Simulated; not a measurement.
# UGe2Co2, PBE: a self-consistent calculation at fixed positions

Program: an electronic-structure code (development build), plane waves with its own PAW datasets. The cell is a known structure type with other elements put in, at an estimated volume. It was generated, and needn't be a real material.

## Input

Lengths are in Å, energies in eV and positions fractional. Keys for the starting density, mixing and convergence are left out.

```yaml
crystal:
  lattice:
    - [0.0, 3.96966603, 0.0]
    - [3.96966603, 0.0, 0.0]
    - [1.98483251, 1.98483251, -5.0376542]
  atoms:
    - { symbol: U, position: [0.0, 0.0, 0.0] }
    - { symbol: Ge, position: [0.3725, 0.3725, 0.255] }
    - { symbol: Ge, position: [0.6275, 0.6275, 0.745] }
    - { symbol: Co, position: [0.75, 0.25, 0.5] }
    - { symbol: Co, position: [0.25, 0.75, 0.5] }
kpoints:
  mp_grid: { grid: [5, 5, 4], shift: [0.0, 0.0, 0.0] }
magnetization:
  spin_polarized: true
scf:
  occupations: { method: cold, width: 0.2474 }
hamiltonian:
  pseudopotentials: { kind: paw }
  xc: pbe
basis:
  ecutwfc: 420
```

## Result

- Free energy: -32934.3535 eV per cell, -6586.8707 eV per atom (its zero depends on the PAW datasets)
- Energy extrapolated to zero smearing: -32934.3330 eV per cell
- Valence electrons: 76
- k-points at the start of the run: 33
- Spin: collinear
- Total spin moment of the cell: about 2.6 μB

Electrons near each atom are the smooth valence density's integral over a sphere (radii in Å: U 1.40, Ge 1.40, Co 1.39). The spheres may overlap, only waves up to 11 Å⁻¹ are summed, and the values aren't ionic charges. The spin moments are the program's own, from other spheres that don't overlap.

| Atom | Electrons | Spin moment, μB |
|---|---|---|
| U 1 | 10.90 | 1.87 |
| Ge 2 | 13.43 | -0.01 |
| Ge 3 | 13.43 | -0.01 |
| Co 4 | 16.91 | 0.27 |
| Co 5 | 16.91 | 0.27 |

Long-wave Fourier components of the smooth valence density, as the integral over the cell of the density times exp(-iG·r), in electrons:

| h k l | d, Å | Re | Im |
|---|---|---|---|
| 0 0 1 | 5.038 | -21.3 | 0.00 |
| 0 1 0 | 3.693 | -7.67 | 0.00 |
| 0 1 1 | 3.693 | -7.67 | 0.00 |
| 1 0 0 | 3.693 | -7.67 | 0.00 |
| 1 0 1 | 3.693 | -7.67 | 0.00 |
| 1 -1 0 | 2.807 | -1.03 | 0.00 |
| 1 1 1 | 2.807 | -1.03 | 0.00 |
| 0 1 2 | 2.564 | 17.0 | 0.00 |
| 0 1 -1 | 2.564 | 17.0 | 0.00 |
| 1 0 2 | 2.564 | 17.0 | 0.00 |
| 1 0 -1 | 2.564 | 17.0 | 0.00 |
| 0 0 2 | 2.519 | 9.16 | 0.00 |
| 1 1 0 | 2.452 | 25.4 | 0.00 |
| 1 1 2 | 2.452 | 25.4 | 0.00 |

This state isn't known to be the ground state. An open f shell has many self-consistent states, and a run often ends in a higher one.
